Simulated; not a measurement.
# HgCu2S4, r2SCAN: a self-consistent calculation at fixed positions

Program: an electronic-structure code (development build), plane waves with its own PAW datasets. The cell is a known structure type with other elements put in, at an estimated volume. It was generated, and needn't be a real material.

## Input

Lengths are in Å, energies in eV and positions fractional. Keys for the starting density, mixing and convergence are left out.

```yaml
crystal:
  lattice:
    - [0.0, 5.42775714, 0.0]
    - [5.42775714, 0.0, 0.0]
    - [2.71387806, 2.71387806, -5.04263555]
  atoms:
    - { symbol: Hg, position: [0.0, 0.0, 0.0] }
    - { symbol: Cu, position: [0.5, 0.5, 0.0] }
    - { symbol: Cu, position: [0.75, 0.25, 0.5] }
    - { symbol: S, position: [0.4049, 0.4092, 0.7252] }
    - { symbol: S, position: [0.5908, 0.1301, 0.2748] }
    - { symbol: S, position: [0.8699, 0.8656, 0.7252] }
    - { symbol: S, position: [0.1344, 0.5951, 0.2748] }
kpoints:
  mp_grid: { grid: [4, 4, 4], shift: [0.0, 0.0, 0.0] }
magnetization:
  spin_polarized: false
scf:
  occupations: { method: fermi_dirac }
  lower_state_search: "off"
hamiltonian:
  pseudopotentials: { kind: paw }
  xc: r2scan
basis:
  ecutwfc: 500
```

## Result

- Free energy: -30713.2012 eV per cell, -4387.6002 eV per atom (its zero depends on the PAW datasets)
- Energy extrapolated to zero smearing: -30713.0829 eV per cell
- Valence electrons: 82
- k-points at the start of the run: 14
- Spin: not polarised

Electrons near each atom are the smooth valence density's integral over a sphere (radii in Å: Hg 1.40, Cu 1.40, S 1.32). The spheres may overlap, only waves up to 11 Å⁻¹ are summed, and the values aren't ionic charges.

| Atom | Electrons |
|---|---|
| Hg 1 | 18.64 |
| Cu 2 | 18.84 |
| Cu 3 | 18.85 |
| S 4 | 5.27 |
| S 5 | 5.27 |
| S 6 | 5.27 |
| S 7 | 5.27 |

Long-wave Fourier components of the smooth valence density, as its integral over the cell times exp(-iG·r), in electrons:

| h k l | d, Å | Re | Im |
|---|---|---|---|
| 0 0 1 | 5.043 | 13.8 | 0.00 |
| 0 1 0 | 4.779 | -1.94 | -16.6 |
| 0 1 1 | 4.779 | -1.94 | 16.6 |
| 1 0 0 | 4.779 | -1.94 | 16.6 |
| 1 0 1 | 4.779 | -1.94 | -16.6 |
| 1 1 1 | 3.838 | 14.8 | 0.00 |
| 1 -1 0 | 3.838 | 14.8 | 0.00 |
| 1 1 2 | 3.054 | 41.8 | -10.3 |
| 1 -1 1 | 3.054 | 41.8 | 10.3 |
| 1 -1 -1 | 3.054 | 41.8 | -10.3 |
| 1 1 0 | 3.054 | 41.8 | 10.3 |
| 0 1 2 | 2.858 | -1.20 | -14.1 |
| 0 1 -1 | 2.858 | -1.20 | 14.1 |
| 1 0 2 | 2.858 | -1.20 | 14.1 |

This state isn't known to be the ground state.
